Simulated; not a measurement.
# Fe2Sb4, HSE06: a self-consistent calculation at fixed positions

Program: an electronic-structure code (development build), plane waves with its own PAW datasets. The cell is strained, with displaced atoms. It was generated, and needn't be a real material.

## Input

Lengths are in Å, energies in eV and positions fractional. Keys for the starting density, mixing and convergence are left out.

```yaml
crystal:
  lattice:
    - [6.010059, -0.035292, 0.040687]
    - [-0.040754, 6.958135, -0.051349]
    - [0.022303, -0.024375, 3.259302]
  atoms:
    - { symbol: Fe, position: [0.008716, 0.996571, 0.998032], spin: 4.0 }
    - { symbol: Fe, position: [0.490791, 0.504749, 0.482817], spin: 4.0 }
    - { symbol: Sb, position: [0.18454, 0.364497, 0.005188], spin: 0.0 }
    - { symbol: Sb, position: [0.802131, 0.646842, 0.991356], spin: 0.0 }
    - { symbol: Sb, position: [0.681269, 0.140853, 0.487551], spin: 0.0 }
    - { symbol: Sb, position: [0.310976, 0.853249, 0.497206], spin: 0.0 }
kpoints:
  mp_grid: { grid: [3, 3, 6], shift: [0, 0, 0] }
magnetization:
  spin_polarized: true
scf:
  occupations: { method: cold, width: 0.0198 }
hamiltonian:
  pseudopotentials: { kind: paw }
  xc: hse06
basis:
  ecutwfc: 420
```

## Result

- Free energy: -34912.4601 eV per cell, -5818.7433 eV per atom (its zero depends on the PAW datasets)
- Energy extrapolated to zero smearing: -34912.4600 eV per cell
- Valence electrons: 92
- k-points at the start of the run: 28
- Spin: collinear
- Total spin moment of the cell: about 5.1 μB

Electrons near each atom are the smooth valence density's integral over a sphere (radii in Å: Fe 1.40, Sb 1.40). The spheres may overlap, only waves up to 11 Å⁻¹ are summed, and the values aren't ionic charges. The spin moments are the program's own, from other spheres that don't overlap.

| Atom | Electrons | Spin moment, μB |
|---|---|---|
| Fe 1 | 15.45 | 2.94 |
| Fe 2 | 15.54 | 2.86 |
| Sb 3 | 13.11 | -0.08 |
| Sb 4 | 13.11 | -0.08 |
| Sb 5 | 13.07 | -0.08 |
| Sb 6 | 13.14 | -0.08 |

Long-wave Fourier components of the smooth valence density, as its integral over the cell times exp(-iG·r), in electrons:

| h k l | d, Å | Re | Im |
|---|---|---|---|
| 0 1 0 | 6.957 | -0.34 | 1.67 |
| 1 0 0 | 6.009 | -0.91 | -1.50 |
| 1 -1 0 | 4.574 | 16.2 | 0.91 |
| 1 1 0 | 4.522 | 16.2 | 0.26 |
| 0 2 0 | 3.479 | 15.9 | -0.09 |
| 0 0 1 | 3.259 | 0.08 | -1.84 |
| 1 -2 0 | 3.026 | -31.7 | -4.29 |
| 2 0 0 | 3.005 | -2.64 | -1.61 |
| 1 2 0 | 2.996 | 32.2 | 0.53 |
| 0 1 -1 | 2.968 | 1.74 | -0.68 |
| 0 1 1 | 2.934 | -0.17 | 0.81 |
| 1 0 1 | 2.881 | 35.0 | 2.19 |
| 1 0 -1 | 2.849 | 35.2 | -1.24 |
| 2 -1 0 | 2.770 | 18.6 | -0.99 |

This state isn't known to be the ground state.
